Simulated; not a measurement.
# Sb2Rh2F4O4, a composed functional: a self-consistent calculation at fixed positions

Program: an electronic-structure code (development build), plane waves with its own PAW datasets. The cell is a known structure type with other elements put in, at an estimated volume. It was generated, and needn't be a real material.

## Input

Lengths are in Å, energies in eV and positions fractional. Keys for the starting density, mixing and convergence are left out.

```yaml
crystal:
  lattice:
    - [0.0, 4.94065074, 0.0]
    - [5.93261521, -2.47032537, 0.0]
    - [1.31568438, 0.0, -5.31764645]
  atoms:
    - { symbol: Sb, position: [0.18497, 0.0, 0.75] }
    - { symbol: Sb, position: [0.81503, 0.0, 0.25] }
    - { symbol: Rh, position: [0.5, 0.5, 0.0] }
    - { symbol: Rh, position: [0.0, 0.5, 0.5] }
    - { symbol: F, position: [0.7438, 0.3928, 0.8171] }
    - { symbol: F, position: [0.351, 0.6072, 0.6829] }
    - { symbol: F, position: [0.2562, 0.6072, 0.1829] }
    - { symbol: F, position: [0.649, 0.3928, 0.3171] }
    - { symbol: O, position: [0.1858, 0.1958, 0.0325] }
    - { symbol: O, position: [0.99, 0.8042, 0.4675] }
    - { symbol: O, position: [0.8142, 0.8042, 0.9675] }
    - { symbol: O, position: [0.01, 0.1958, 0.5325] }
kpoints:
  mp_grid: { grid: [4, 3, 4], shift: [0.0, 0.5, 0.0] }
magnetization:
  spin_polarized: false
scf:
  occupations: { method: fermi_dirac }
  lower_state_search: "off"
hamiltonian:
  pseudopotentials: { kind: paw }
  xc: { exchange: rpbe, correlation: pbe }
basis:
  ecutwfc: 420
```

## Result

- Free energy: -31319.5382 eV per cell, -2609.9615 eV per atom (its zero depends on the PAW datasets)
- Energy extrapolated to zero smearing: -31319.5139 eV per cell
- Valence electrons: 116
- k-points at the start of the run: 26
- Spin: not polarised

Electrons near each atom are the smooth valence density's integral over a sphere (radii in Å: Sb 1.40, Rh 1.40, F 0.96, O 0.95). The spheres may overlap, only waves up to 11 Å⁻¹ are summed, and the values aren't ionic charges.

| Atom | Electrons |
|---|---|
| Sb 1 | 13.32 |
| Sb 2 | 13.32 |
| Rh 3 | 16.89 |
| Rh 4 | 16.89 |
| F 5 | 6.75 |
| F 6 | 6.75 |
| F 7 | 6.75 |
| F 8 | 6.75 |
| O 9 | 5.79 |
| O 10 | 5.79 |
| O 11 | 5.79 |
| O 12 | 5.79 |

Long-wave Fourier components of the smooth valence density, as its integral over the cell times exp(-iG·r), in electrons:

| h k l | d, Å | Re | Im |
|---|---|---|---|
| 0 1 0 | 5.759 | -17.2 | 0.00 |
| 1 0 0 | 4.540 | 15.8 | 0.00 |
| 1 -1 0 | 4.540 | 15.8 | 0.00 |
| 1 0 1 | 3.627 | -12.7 | 0.00 |
| 1 -1 -1 | 3.627 | 12.7 | 0.00 |
| 1 0 -1 | 3.302 | -39.3 | 0.00 |
| 1 -1 1 | 3.302 | 39.3 | 0.00 |
| 1 1 0 | 3.032 | 20.3 | 0.00 |
| 1 -2 0 | 3.032 | 20.3 | 0.00 |
| 0 2 0 | 2.880 | 28.6 | 0.00 |
| 1 1 1 | 2.879 | 31.4 | 0.00 |
| 1 -2 -1 | 2.879 | -31.4 | 0.00 |
| 0 1 2 | 2.670 | -16.3 | 0.00 |
| 0 0 2 | 2.659 | 4.72 | 0.00 |

This state isn't known to be the ground state.
